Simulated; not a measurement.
# InAg2, r2SCAN: a self-consistent calculation at fixed positions

Program: an electronic-structure code (development build), plane waves with its own PAW datasets. The cell is a crystal's, with a point defect. It was generated, and needn't be a real material.

## Input

Lengths are in Å, energies in eV and positions fractional. Keys for the starting density, mixing and convergence are left out.

```yaml
crystal:
  lattice:
    - [-0.071445, 3.414643, 3.341771]
    - [3.524043, -0.122384, 3.39271]
    - [3.484467, 3.426006, -0.082808]
  atoms:
    - { symbol: In, position: [0.973526, 0.0726, 0.980973] }
    - { symbol: Ag, position: [0.269672, 0.266385, 0.204279] }
    - { symbol: Ag, position: [0.681371, 0.734122, 0.809624] }
kpoints:
  mp_grid: { grid: [5, 5, 5], shift: [0.0, 0.0, 0.5] }
magnetization:
  spin_polarized: false
scf:
  occupations: { method: fermi_dirac }
  lower_state_search: "off"
hamiltonian:
  pseudopotentials: { kind: paw }
  xc: r2scan
basis:
  ecutwfc: 500
```

## Result

- Free energy: -20818.6000 eV per cell, -6939.5333 eV per atom (its zero depends on the PAW datasets)
- Energy extrapolated to zero smearing: -20818.5767 eV per cell
- Valence electrons: 51
- k-points at the start of the run: 63
- Spin: not polarised

Electrons near each atom are the smooth valence density's integral over a sphere (radii in Å: In 1.40, Ag 1.40). The spheres may overlap, only waves up to 11 Å⁻¹ are summed, and the values aren't ionic charges.

| Atom | Electrons |
|---|---|
| In 1 | 11.39 |
| Ag 2 | 17.94 |
| Ag 3 | 17.94 |

Long-wave Fourier components of the smooth valence density, as the integral over the cell of the density times exp(-iG·r), in electrons:

| h k l | d, Å | Re | Im |
|---|---|---|---|
| 0 1 0 | 4.095 | 5.33 | -4.12 |
| 0 0 1 | 4.036 | 19.0 | 0.69 |
| 1 0 0 | 4.013 | 1.00 | 0.27 |
| 1 1 1 | 3.906 | 10.4 | -1.40 |
| 0 1 1 | 3.538 | -19.2 | -1.63 |
| 1 0 1 | 3.478 | -19.4 | -0.65 |
| 1 1 0 | 3.407 | -17.2 | -6.29 |
| 1 -1 0 | 2.521 | 26.4 | 6.99 |
| 0 1 -1 | 2.483 | 24.8 | -2.59 |
| 1 0 -1 | 2.467 | 23.4 | 3.73 |
| 1 1 2 | 2.442 | 26.5 | 1.01 |
| 1 2 1 | 2.442 | 25.8 | -1.34 |
| 2 1 1 | 2.388 | 24.9 | 5.07 |
| 0 2 1 | 2.144 | 1.27 | -3.61 |

This state isn't known to be the ground state.
